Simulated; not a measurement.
# Ge2Au2La2, r2SCAN: a self-consistent calculation at fixed positions

Program: an electronic-structure code (development build), plane waves with its own PAW datasets. The cell is a known structure type with other elements put in, at an estimated volume, with no exact symmetry. It was generated, and needn't be a real material.

## Input

Lengths are in Å, energies in eV and positions fractional. Keys for the starting density, mixing and convergence are left out.

```yaml
crystal:
  lattice:
    - [2.25952361, 3.9184387, -0.0557999]
    - [-2.20965026, 3.88964387, -0.00284742]
    - [-0.09172877, -0.05865432, 7.70149447]
  atoms:
    - { symbol: Ge, position: [0.289381, 0.320851, 0.46291] }
    - { symbol: Ge, position: [0.721499, 0.598529, 0.981598] }
    - { symbol: Au, position: [0.343314, 0.325098, 0.01837] }
    - { symbol: Au, position: [0.734013, 0.629539, 0.509303] }
    - { symbol: La, position: [0.977923, 0.021266, 0.261559] }
    - { symbol: La, position: [0.044868, 0.003182, 0.744208] }
kpoints:
  mp_grid: { grid: [5, 5, 3], shift: [0.5, 0.0, 0.5] }
magnetization:
  spin_polarized: false
scf:
  occupations: { method: gaussian, width: 0.0548 }
  lower_state_search: "off"
hamiltonian:
  pseudopotentials: { kind: paw }
  xc: r2scan
basis:
  ecutwfc: 500
```

## Result

- Free energy: -47466.3888 eV per cell, -7911.0648 eV per atom (its zero depends on the PAW datasets)
- Energy extrapolated to zero smearing: -47466.3882 eV per cell
- Valence electrons: 88
- k-points at the start of the run: 38
- Spin: not polarised

Electrons near each atom are the smooth valence density's integral over a sphere (radii in Å: Ge 1.40, Au 1.40, La 1.40). The spheres may overlap, only waves up to 11 Å⁻¹ are summed, and the values aren't ionic charges.

| Atom | Electrons |
|---|---|
| Ge 1 | 13.46 |
| Ge 2 | 13.19 |
| Au 3 | 18.05 |
| Au 4 | 18.18 |
| La 5 | 8.29 |
| La 6 | 8.21 |

Long-wave Fourier components of the smooth valence density, as the integral over the cell of the density times exp(-iG·r), in electrons:

| h k l | d, Å | Re | Im |
|---|---|---|---|
| 0 0 1 | 7.699 | -0.79 | -2.51 |
| 1 1 0 | 3.904 | -18.2 | -3.04 |
| 1 0 0 | 3.899 | -2.74 | 1.65 |
| 0 1 0 | 3.857 | -18.5 | -6.80 |
| 0 0 2 | 3.850 | 36.8 | 3.10 |
| 1 0 -1 | 3.518 | -2.30 | -4.79 |
| 1 1 -1 | 3.503 | -1.08 | 4.05 |
| 0 1 1 | 3.467 | -6.98 | -5.58 |
| 1 1 1 | 3.461 | 11.2 | 6.73 |
| 1 0 1 | 3.440 | -9.36 | -2.69 |
| 0 1 -1 | 3.431 | 3.84 | -5.95 |
| 1 0 -2 | 2.779 | -18.3 | 2.91 |
| 1 1 -2 | 2.762 | -29.4 | 1.02 |
| 0 1 2 | 2.743 | -28.2 | -4.62 |

This state isn't known to be the ground state.
